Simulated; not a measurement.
# CsF3, PBE: a self-consistent calculation at fixed positions

Program: an electronic-structure code (development build), plane waves with its own PAW datasets. The system is an isolated atom, molecule or cluster in a periodic box.

## Input

Lengths are in Å, energies in eV and positions fractional. Keys for the starting density, mixing and convergence are left out.

```yaml
crystal:
  lattice:
    - [16.930652, 0.0, 0.0]
    - [0.0, 16.930652, 0.0]
    - [0.0, 0.0, 16.930652]
  atoms:
    - { symbol: Cs, position: [0.5, 0.5, 0.5] }
    - { symbol: F, position: [0.679439725, 0.5, 0.5] }
    - { symbol: F, position: [0.410280137, 0.65539936, 0.5] }
    - { symbol: F, position: [0.410280137, 0.34460064, 0.5] }
kpoints:
  mp_grid: { grid: [1, 1, 1], shift: [0.0, 0.0, 0.0] }
magnetization:
  spin_polarized: false
scf:
  occupations: { method: fermi_dirac }
  lower_state_search: "off"
hamiltonian:
  pseudopotentials: { kind: paw }
  xc: pbe
basis:
  ecutwfc: 420
```

## Result

- Free energy: -8090.4770 eV per cell, -2022.6192 eV per atom (its zero depends on the PAW datasets)
- Energy extrapolated to zero smearing: -8090.1699 eV per cell
- Valence electrons: 30
- k-points at the start of the run: 1
- Spin: not polarised

Electrons near each atom are the smooth valence density's integral over a sphere (radii in Å: Cs 1.40, F 0.96). The spheres may overlap, only waves up to 11 Å⁻¹ are summed, and the values aren't ionic charges.

| Atom | Electrons |
|---|---|
| Cs 1 | 6.66 |
| F 2 | 6.40 |
| F 3 | 6.40 |
| F 4 | 6.40 |

Long-wave Fourier components of the smooth valence density, as its integral over the cell times exp(-iG·r), in electrons:

| h k l | d, Å | Re | Im |
|---|---|---|---|
| 0 0 1 | 16.931 | -29.5 | 0.00 |
| 0 1 0 | 16.931 | -23.2 | 0.00 |
| 1 0 0 | 16.931 | -23.2 | -1.19 |
| 0 1 1 | 11.972 | 22.8 | 0.00 |
| 0 1 -1 | 11.972 | 22.8 | 0.00 |
| 1 0 1 | 11.972 | 22.8 | 1.18 |
| 1 0 -1 | 11.972 | 22.8 | 1.18 |
| 1 1 0 | 11.972 | 17.5 | -2.17 |
| 1 -1 0 | 11.972 | 17.5 | -2.17 |
| 1 1 1 | 9.775 | -17.2 | 2.15 |
| 1 1 -1 | 9.775 | -17.2 | 2.15 |
| 1 -1 1 | 9.775 | -17.2 | 2.15 |
| 1 -1 -1 | 9.775 | -17.2 | 2.15 |
| 0 0 2 | 8.465 | 28.2 | 0.00 |

This state isn't known to be the ground state.
